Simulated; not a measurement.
# PtAu2S4, PBE: a self-consistent calculation at fixed positions

Program: an electronic-structure code (development build), plane waves with its own PAW datasets. The cell is a known structure type with other elements put in, at an estimated volume. It was generated, and needn't be a real material.

## Input

Lengths are in Å, energies in eV and positions fractional. Keys for the starting density, mixing and convergence are left out.

```yaml
crystal:
  lattice:
    - [0.0, 5.655993, 0.0]
    - [5.655993, 0.0, 0.0]
    - [2.827997, 2.827997, -5.230122]
  atoms:
    - { symbol: Pt, position: [0.0, 0.0, 0.0] }
    - { symbol: Au, position: [0.0, 0.5, 0.0] }
    - { symbol: Au, position: [0.5, 0.0, 0.0] }
    - { symbol: S, position: [0.357, 0.357, 0.7622] }
    - { symbol: S, position: [0.643, 0.1192, 0.2378] }
    - { symbol: S, position: [0.8808, 0.8808, 0.7622] }
    - { symbol: S, position: [0.1192, 0.643, 0.2378] }
kpoints:
  mp_grid: { grid: [4, 4, 4], shift: [0.0, 0.0, 0.0] }
magnetization:
  spin_polarized: false
scf:
  occupations: { method: fermi_dirac }
  lower_state_search: "off"
hamiltonian:
  pseudopotentials: { kind: paw }
  xc: pbe
basis:
  ecutwfc: 420
```

## Result

- Free energy: -42426.8357 eV per cell, -6060.9765 eV per atom (its zero depends on the PAW datasets)
- Energy extrapolated to zero smearing: -42426.7592 eV per cell
- Valence electrons: 80
- k-points at the start of the run: 13
- Spin: not polarised

Electrons near each atom are the smooth valence density's integral over a sphere (radii in Å: Pt 1.40, Au 1.40, S 1.32). The spheres may overlap, only waves up to 11 Å⁻¹ are summed, and the values aren't ionic charges.

| Atom | Electrons |
|---|---|
| Pt 1 | 17.39 |
| Au 2 | 18.14 |
| Au 3 | 18.14 |
| S 4 | 5.48 |
| S 5 | 5.48 |
| S 6 | 5.48 |
| S 7 | 5.48 |

Long-wave Fourier components of the smooth valence density, as its integral over the cell times exp(-iG·r), in electrons:

| h k l | d, Å | Re | Im |
|---|---|---|---|
| 0 0 1 | 5.230 | 48.1 | 0.00 |
| 0 1 0 | 4.975 | 15.6 | 0.00 |
| 1 0 0 | 4.975 | 15.6 | 0.00 |
| 0 1 1 | 4.975 | 15.6 | 0.00 |
| 1 0 1 | 4.975 | 15.6 | 0.00 |
| 1 1 1 | 3.999 | -15.0 | 0.00 |
| 1 -1 0 | 3.999 | -15.0 | 0.00 |
| 1 1 0 | 3.177 | -13.1 | 11.1 |
| 1 1 2 | 3.177 | -13.1 | -11.1 |
| 1 -1 1 | 3.177 | -13.1 | 11.1 |
| 1 -1 -1 | 3.177 | -13.1 | -11.1 |
| 0 1 2 | 2.968 | 10.1 | 0.00 |
| 0 1 -1 | 2.968 | 10.1 | 0.00 |
| 1 0 2 | 2.968 | 10.1 | 0.00 |

This state isn't known to be the ground state.
